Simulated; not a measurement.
# O4Rb4Hg2, PBE: a self-consistent calculation at fixed positions

Program: an electronic-structure code (development build), plane waves with its own PAW datasets. The cell is strained, with displaced atoms. It was generated, and needn't be a real material.

## Input

Lengths are in Å, energies in eV and positions fractional. Keys for the starting density, mixing and convergence are left out.

```yaml
crystal:
  lattice:
    - [-2.251369, 2.296812, 7.375706]
    - [4.236002, 0.083605, -0.101967]
    - [0.16721, 8.389539, 0.28084]
  atoms:
    - { symbol: O, position: [0.287223, 0.16537, 0.930947] }
    - { symbol: O, position: [0.273627, 0.109158, 0.430717] }
    - { symbol: O, position: [0.723309, 0.845028, 0.578477] }
    - { symbol: O, position: [0.715679, 0.894591, 0.055088] }
    - { symbol: Rb, position: [0.677507, 0.336631, 0.327663] }
    - { symbol: Rb, position: [0.666986, 0.317299, 0.82967] }
    - { symbol: Rb, position: [0.324875, 0.652488, 0.165509] }
    - { symbol: Rb, position: [0.337535, 0.638942, 0.677554] }
    - { symbol: Hg, position: [0.008757, 0.988341, 0.99463] }
    - { symbol: Hg, position: [0.011181, 0.983655, 0.509167] }
kpoints:
  mp_grid: { grid: [3, 5, 3], shift: [0.0, 0.5, 0.5] }
magnetization:
  spin_polarized: false
scf:
  occupations: { method: gaussian, width: 0.2374 }
  lower_state_search: "off"
hamiltonian:
  pseudopotentials: { kind: paw }
  xc: pbe
basis:
  ecutwfc: 420
```

## Result

- Free energy: -42965.9806 eV per cell, -4296.5981 eV per atom (its zero depends on the PAW datasets)
- Energy extrapolated to zero smearing: -42965.9806 eV per cell
- Valence electrons: 100
- k-points at the start of the run: 23
- Spin: not polarised

Electrons near each atom are the smooth valence density's integral over a sphere (radii in Å: O 0.95, Rb 1.40, Hg 1.40). The spheres may overlap, only waves up to 11 Å⁻¹ are summed, and the values aren't ionic charges.

| Atom | Electrons |
|---|---|
| O 1 | 5.55 |
| O 2 | 5.60 |
| O 3 | 5.52 |
| O 4 | 5.48 |
| Rb 5 | 7.46 |
| Rb 6 | 7.49 |
| Rb 7 | 7.48 |
| Rb 8 | 7.48 |
| Hg 9 | 18.66 |
| Hg 10 | 18.85 |

Long-wave Fourier components of the smooth valence density, as the integral over the cell of the density times exp(-iG·r), in electrons:

| h k l | d, Å | Re | Im |
|---|---|---|---|
| 0 0 1 | 7.898 | 0.98 | 2.74 |
| 1 0 0 | 7.236 | 17.2 | -2.02 |
| 1 0 1 | 6.547 | -1.54 | 0.50 |
| 1 0 -1 | 4.616 | -0.34 | -0.34 |
| 1 -1 0 | 4.116 | 32.0 | -3.32 |
| 1 0 2 | 4.095 | 32.5 | -2.46 |
| 0 1 0 | 4.006 | 31.9 | 1.37 |
| 0 0 2 | 3.949 | 31.3 | -0.40 |
| 2 0 1 | 3.812 | -0.35 | 2.32 |
| 0 1 1 | 3.800 | 0.04 | -1.24 |
| 1 -1 1 | 3.717 | -1.64 | 5.94 |
| 2 0 0 | 3.618 | -2.10 | -3.31 |
| 1 -1 -1 | 3.586 | 0.16 | -0.37 |
| 0 1 -1 | 3.382 | 0.49 | -2.72 |

This state isn't known to be the ground state.
